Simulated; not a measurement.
# Ag, a composed functional: a self-consistent calculation at fixed positions

Program: an electronic-structure code (development build), plane waves with its own PAW datasets. The cell matches entry 9013047 of the Crystallography Open Database, at 0.980 times its volume per atom.

## Input

Lengths are in Å, energies in eV and positions fractional. Keys for the starting density, mixing and convergence are left out.

```yaml
crystal:
  lattice:
    - [0.0, 2.04484995, 2.04484995]
    - [2.04484995, 0.0, 2.04484995]
    - [2.04484995, 2.04484995, 0.0]
  atoms:
    - { symbol: Ag, position: [0.0, 0.0, 0.0] }
kpoints:
  mp_grid: { grid: [7, 7, 7], shift: [0.0, 0.0, 0.0] }
magnetization:
  spin_polarized: false
scf:
  occupations: { method: fermi_dirac }
  lower_state_search: "off"
hamiltonian:
  pseudopotentials: { kind: paw }
  xc: { exchange: { rpbe: 0.62, slater: 0.38 }, correlation: lyp }
basis:
  ecutwfc: 420
```

## Result

- Free energy: -7521.8866 eV per cell, -7521.8866 eV per atom (its zero depends on the PAW datasets)
- Energy extrapolated to zero smearing: -7521.8851 eV per cell
- Valence electrons: 19
- k-points at the start of the run: 20
- Spin: not polarised

Electrons near each atom are the smooth valence density's integral over a sphere (radii in Å: Ag 1.40). The spheres may overlap, only waves up to 11 Å⁻¹ are summed, and the values aren't ionic charges.

| Atom | Electrons |
|---|---|
| Ag 1 | 18.12 |

Long-wave Fourier components of the smooth valence density, as its integral over the cell times exp(-iG·r), in electrons:

| h k l | d, Å | Re | Im |
|---|---|---|---|
| 0 0 1 | 2.361 | 10.2 | 0.00 |
| 0 1 0 | 2.361 | 10.2 | 0.00 |
| 1 0 0 | 2.361 | 10.2 | 0.00 |
| 1 1 1 | 2.361 | 10.2 | 0.00 |
| 0 1 1 | 2.045 | 8.60 | 0.00 |
| 1 0 1 | 2.045 | 8.60 | 0.00 |
| 1 1 0 | 2.045 | 8.60 | 0.00 |
| 0 1 -1 | 1.446 | 4.63 | 0.00 |
| 1 0 -1 | 1.446 | 4.63 | 0.00 |
| 1 1 2 | 1.446 | 4.63 | 0.00 |
| 1 2 1 | 1.446 | 4.63 | 0.00 |
| 1 -1 0 | 1.446 | 4.63 | 0.00 |
| 2 1 1 | 1.446 | 4.63 | 0.00 |
| 0 1 2 | 1.233 | 2.95 | 0.00 |

This state isn't known to be the ground state.
